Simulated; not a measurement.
# S2NdRb, r2SCANh: a self-consistent calculation at fixed positions

Program: an electronic-structure code (development build), plane waves with its own PAW datasets. The cell is a known structure type with other elements put in, then strained and with its atoms displaced. It was generated, and needn't be a real material.

## Input

Lengths are in Å, energies in eV and positions fractional. Keys for the starting density, mixing and convergence are left out.

```yaml
crystal:
  lattice:
    - [2.081235, 3.6146, -0.00195]
    - [-2.103603, 3.627514, 0.007122]
    - [-0.009101, -2.408589, 7.606556]
  atoms:
    - { symbol: S, position: [0.186936, 0.225142, 0.691804] }
    - { symbol: S, position: [0.788668, 0.73265, 0.307062] }
    - { symbol: Nd, position: [0.459269, 0.454047, 0.465343], spin: 3.0 }
    - { symbol: Rb, position: [0.972029, 0.024787, 0.987748] }
kpoints:
  mp_grid: { grid: [3, 3, 1], shift: [0, 0, 0] }
magnetization:
  spin_polarized: true
scf:
  occupations: { method: fermi_dirac }
hamiltonian:
  pseudopotentials: { kind: paw }
  xc: r2scanh
basis:
  ecutwfc: 500
```

## Result

The hybrid ran on the mesh above. Its free energy and density were then corrected to a 5×5×3 mesh, by adding the change that an r2SCAN run showed between the two meshes.

- Free energy: -12442.1404 eV per cell, -3110.5351 eV per atom (its zero depends on the PAW datasets)
- Valence electrons: 35
- k-points at the start of the run: 5
- Spin: collinear
- Total spin moment of the cell: about 3.0 μB

Electrons near each atom are the smooth valence density's integral over a sphere (radii in Å: S 1.32, Nd 1.40, Rb 1.40). The spheres may overlap, only waves up to 11 Å⁻¹ are summed, and the values aren't ionic charges. The spin moments are the program's own, from other spheres that don't overlap.

| Atom | Electrons | Spin moment, μB |
|---|---|---|
| S 1 | 5.34 | -0.05 |
| S 2 | 5.51 | -0.03 |
| Nd 3 | 11.46 | 2.98 |
| Rb 4 | 7.48 | 0.00 |

Long-wave Fourier components of the smooth valence density, as its integral over the cell times exp(-iG·r), in electrons:

| h k l | d, Å | Re | Im |
|---|---|---|---|
| 0 0 1 | 7.608 | -7.95 | -1.92 |
| 0 0 2 | 3.804 | 7.16 | 4.29 |
| 0 1 0 | 3.590 | -2.34 | -3.00 |
| 1 1 -1 | 3.575 | -2.21 | -2.80 |
| 1 0 0 | 3.567 | -0.33 | -0.91 |
| 0 1 -1 | 3.457 | 6.09 | -1.40 |
| 1 1 0 | 3.453 | 5.22 | 2.74 |
| 1 0 -1 | 3.448 | 5.77 | 0.31 |
| 0 1 1 | 3.071 | 15.4 | 3.62 |
| 1 1 -2 | 3.055 | 16.0 | 1.21 |
| 1 0 1 | 3.049 | 14.3 | 4.40 |
| 1 1 1 | 2.839 | 2.55 | -3.19 |
| 1 0 -2 | 2.838 | -0.20 | 1.30 |
| 0 1 -2 | 2.837 | 0.79 | 0.10 |

This state isn't known to be the ground state. A hybrid can settle in a wrong state on a partly filled d or f shell, so these values are doubtful.
